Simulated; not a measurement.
# Mn2Cl8O2, a composed functional: a self-consistent calculation at fixed positions

Program: an electronic-structure code (development build), plane waves with its own PAW datasets. The cell is a known structure type with other elements put in, at an estimated volume. It was generated, and needn't be a real material.

## Input

Lengths are in Å, energies in eV and positions fractional. Keys for the starting density, mixing and convergence are left out.

```yaml
crystal:
  lattice:
    - [6.28790385, 0.0, 0.0]
    - [-0.35787261, 7.26525736, 0.0]
    - [-2.09914443, -1.77836619, 6.62282609]
  atoms:
    - { symbol: Mn, position: [0.08, 0.267, 0.202] }
    - { symbol: Mn, position: [0.92, 0.733, 0.798] }
    - { symbol: Cl, position: [0.835, 0.108, 0.328] }
    - { symbol: Cl, position: [0.165, 0.892, 0.672] }
    - { symbol: Cl, position: [0.814, 0.137, 0.88] }
    - { symbol: Cl, position: [0.186, 0.863, 0.12] }
    - { symbol: Cl, position: [0.364, 0.277, 0.515] }
    - { symbol: Cl, position: [0.636, 0.723, 0.485] }
    - { symbol: Cl, position: [0.345, 0.313, 0.065] }
    - { symbol: Cl, position: [0.655, 0.687, 0.935] }
    - { symbol: O, position: [0.999, 0.488, 0.262] }
    - { symbol: O, position: [0.001, 0.512, 0.738] }
kpoints:
  mp_grid: { grid: [3, 3, 3], shift: [0.5, 0.5, 0.0] }
magnetization:
  spin_polarized: false
scf:
  occupations: { method: gaussian, width: 0.0151 }
  lower_state_search: "off"
hamiltonian:
  pseudopotentials: { kind: paw }
  xc: { exchange: r2scan, correlation: pbesol }
basis:
  ecutwfc: 500
```

## Result

- Free energy: -17646.5211 eV per cell, -1470.5434 eV per atom (its zero depends on the PAW datasets)
- Energy extrapolated to zero smearing: -17646.5185 eV per cell
- Valence electrons: 98
- k-points at the start of the run: 14
- Spin: not polarised

Electrons near each atom are the smooth valence density's integral over a sphere (radii in Å: Mn 1.40, Cl 1.28, O 0.95). The spheres may overlap, only waves up to 11 Å⁻¹ are summed, and the values aren't ionic charges.

| Atom | Electrons |
|---|---|
| Mn 1 | 14.96 |
| Mn 2 | 14.96 |
| Cl 3 | 6.05 |
| Cl 4 | 6.05 |
| Cl 5 | 6.11 |
| Cl 6 | 6.11 |
| Cl 7 | 6.06 |
| Cl 8 | 6.06 |
| Cl 9 | 6.11 |
| Cl 10 | 6.11 |
| O 11 | 5.41 |
| O 12 | 5.41 |

Long-wave Fourier components of the smooth valence density, as its integral over the cell times exp(-iG·r), in electrons:

| h k l | d, Å | Re | Im |
|---|---|---|---|
| 0 1 0 | 7.017 | -3.39 | 0.00 |
| 0 0 1 | 6.623 | 9.24 | 0.00 |
| 1 0 0 | 5.964 | 30.5 | 0.00 |
| 0 1 -1 | 5.595 | 28.2 | 0.00 |
| 1 0 -1 | 5.341 | 21.0 | 0.00 |
| 1 -1 0 | 4.857 | 12.4 | 0.00 |
| 1 1 -1 | 4.461 | 16.5 | 0.00 |
| 0 1 1 | 4.293 | -27.2 | 0.00 |
| 1 1 0 | 4.285 | -16.9 | 0.00 |
| 1 -1 -1 | 4.066 | -22.2 | 0.00 |
| 1 0 1 | 3.870 | -4.62 | 0.00 |
| 1 -1 1 | 3.783 | 24.0 | 0.00 |
| 0 2 0 | 3.508 | -25.6 | 0.00 |
| 0 2 -1 | 3.498 | -12.9 | 0.00 |

This state isn't known to be the ground state.
